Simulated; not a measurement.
# Na2V2, HSE06: a self-consistent calculation at fixed positions

Program: an electronic-structure code (development build), plane waves with its own PAW datasets. The cell is a known structure type with other elements put in, at an estimated volume. It was generated, and needn't be a real material.

## Input

Lengths are in Å, energies in eV and positions fractional. Keys for the starting density, mixing and convergence are left out.

```yaml
crystal:
  lattice:
    - [2.097667, 3.633264, 0.0]
    - [-2.097667, 3.633264, 0.0]
    - [0.0, 0.0, 6.763326]
  atoms:
    - { symbol: Na, position: [0.3333, 0.3334, 0.382], spin: 0.0 }
    - { symbol: Na, position: [0.6666, 0.6667, 0.882], spin: 0.0 }
    - { symbol: V, position: [0.3333, 0.3334, 0.0], spin: 2.0 }
    - { symbol: V, position: [0.6666, 0.6667, 0.5], spin: -2.0 }
kpoints:
  mp_grid: { grid: [3, 3, 2], shift: [0, 0, 0] }
magnetization:
  spin_polarized: true
scf:
  occupations: { method: fermi_dirac }
hamiltonian:
  pseudopotentials: { kind: paw }
  xc: hse06
basis:
  ecutwfc: 420
```

## Result

The hybrid ran on the mesh above. Its free energy and density were then corrected to a 5×5×3 mesh, by adding the change that a PBE run showed between the two meshes.

- Free energy: -8787.6064 eV per cell, -2196.9016 eV per atom (its zero depends on the PAW datasets)
- Valence electrons: 44
- Spin: collinear
- Total spin moment of the cell: about -0.4 μB

Electrons near each atom are the smooth valence density's integral over a sphere (radii in Å: Na 1.40, V 1.40). The spheres may overlap, only waves up to 11 Å⁻¹ are summed, and the values aren't ionic charges. The spin moments are the program's own, from other spheres that don't overlap.

| Atom | Electrons | Spin moment, μB |
|---|---|---|
| Na 1 | 8.56 | -0.09 |
| Na 2 | 8.57 | 0.06 |
| V 3 | 11.80 | 3.09 |
| V 4 | 11.86 | -3.20 |

Long-wave Fourier components of the smooth valence density, as its integral over the cell times exp(-iG·r), in electrons:

| h k l | d, Å | Re | Im |
|---|---|---|---|
| 0 0 1 | 6.763 | -0.05 | -0.01 |
| 0 1 0 | 3.633 | -16.5 | 0.07 |
| 1 0 0 | 3.633 | -16.5 | 0.05 |
| 1 1 0 | 3.633 | -16.5 | 0.00 |
| 0 0 2 | 3.382 | 19.2 | 13.7 |
| 0 1 1 | 3.201 | -7.86 | -6.53 |
| 0 1 -1 | 3.201 | 7.89 | -6.50 |
| 1 0 1 | 3.201 | -7.86 | -6.53 |
| 1 0 -1 | 3.201 | 7.90 | -6.49 |
| 1 1 1 | 3.201 | 7.82 | 6.64 |
| 1 1 -1 | 3.201 | -7.84 | 6.49 |
| 0 1 2 | 2.475 | -7.88 | -6.06 |
| 0 1 -2 | 2.475 | -7.81 | 6.15 |
| 1 0 2 | 2.475 | -7.88 | -6.06 |

This state isn't known to be the ground state.
